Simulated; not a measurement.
# Cs4Zn2As4, r2SCAN: a self-consistent calculation at fixed positions

Program: an electronic-structure code (development build), plane waves with its own PAW datasets. The cell is a known structure type with other elements put in, at an estimated volume. It was generated, and needn't be a real material.

## Input

Lengths are in Å, energies in eV and positions fractional. Keys for the starting density, mixing and convergence are left out.

```yaml
crystal:
  lattice:
    - [0.0, 0.0, 6.731214]
    - [7.122331, 0.0, 0.0]
    - [3.561165, 6.909378, -3.365607]
  atoms:
    - { symbol: Cs, position: [0.3597, 0.83148, 0.7194] }
    - { symbol: Cs, position: [0.6403, 0.16852, 0.2806] }
    - { symbol: Cs, position: [0.1403, 0.55088, 0.2806] }
    - { symbol: Cs, position: [0.8597, 0.44912, 0.7194] }
    - { symbol: Zn, position: [0.25, 0.0, 0.0] }
    - { symbol: Zn, position: [0.75, 0.0, 0.0] }
    - { symbol: As, position: [0.10649, 0.09359, 0.21298] }
    - { symbol: As, position: [0.89351, 0.90641, 0.78702] }
    - { symbol: As, position: [0.39351, 0.30657, 0.78702] }
    - { symbol: As, position: [0.60649, 0.69343, 0.21298] }
kpoints:
  mp_grid: { grid: [3, 3, 3], shift: [0.0, 0.0, 0.5] }
magnetization:
  spin_polarized: false
scf:
  occupations: { method: fermi_dirac }
  lower_state_search: "off"
hamiltonian:
  pseudopotentials: { kind: paw }
  xc: r2scan
basis:
  ecutwfc: 500
```

## Result

- Free energy: -48855.2817 eV per cell, -4885.5282 eV per atom (its zero depends on the PAW datasets)
- Energy extrapolated to zero smearing: -48855.1169 eV per cell
- Valence electrons: 120
- k-points at the start of the run: 8
- Spin: not polarised

Electrons near each atom are the smooth valence density's integral over a sphere (radii in Å: Cs 1.40, Zn 1.40, As 1.40). The spheres may overlap, only waves up to 11 Å⁻¹ are summed, and the values aren't ionic charges.

| Atom | Electrons |
|---|---|
| Cs 1 | 6.72 |
| Cs 2 | 6.72 |
| Cs 3 | 6.72 |
| Cs 4 | 6.72 |
| Zn 5 | 11.18 |
| Zn 6 | 11.18 |
| As 7 | 13.93 |
| As 8 | 13.93 |
| As 9 | 13.93 |
| As 10 | 13.93 |

Long-wave Fourier components of the smooth valence density, as its integral over the cell times exp(-iG·r), in electrons:

| h k l | d, Å | Re | Im |
|---|---|---|---|
| 0 0 1 | 6.909 | 29.6 | 0.00 |
| 0 1 0 | 6.331 | 28.8 | 0.00 |
| 0 1 1 | 6.331 | 28.8 | 0.00 |
| 1 1 1 | 3.993 | -26.7 | 0.00 |
| 1 1 -1 | 3.993 | 26.7 | 0.00 |
| 1 -1 0 | 3.993 | 26.7 | 0.00 |
| 1 -1 -2 | 3.993 | -26.7 | 0.00 |
| 0 1 -1 | 3.868 | 18.5 | 0.00 |
| 0 1 2 | 3.868 | 18.5 | 0.00 |
| 0 2 1 | 3.561 | -29.8 | 0.00 |
| 0 0 2 | 3.455 | -35.5 | 0.00 |
| 2 0 -1 | 3.366 | 40.2 | 0.00 |
| 0 2 0 | 3.166 | 11.4 | 0.00 |
| 0 2 2 | 3.166 | 11.4 | 0.00 |

This state isn't known to be the ground state.
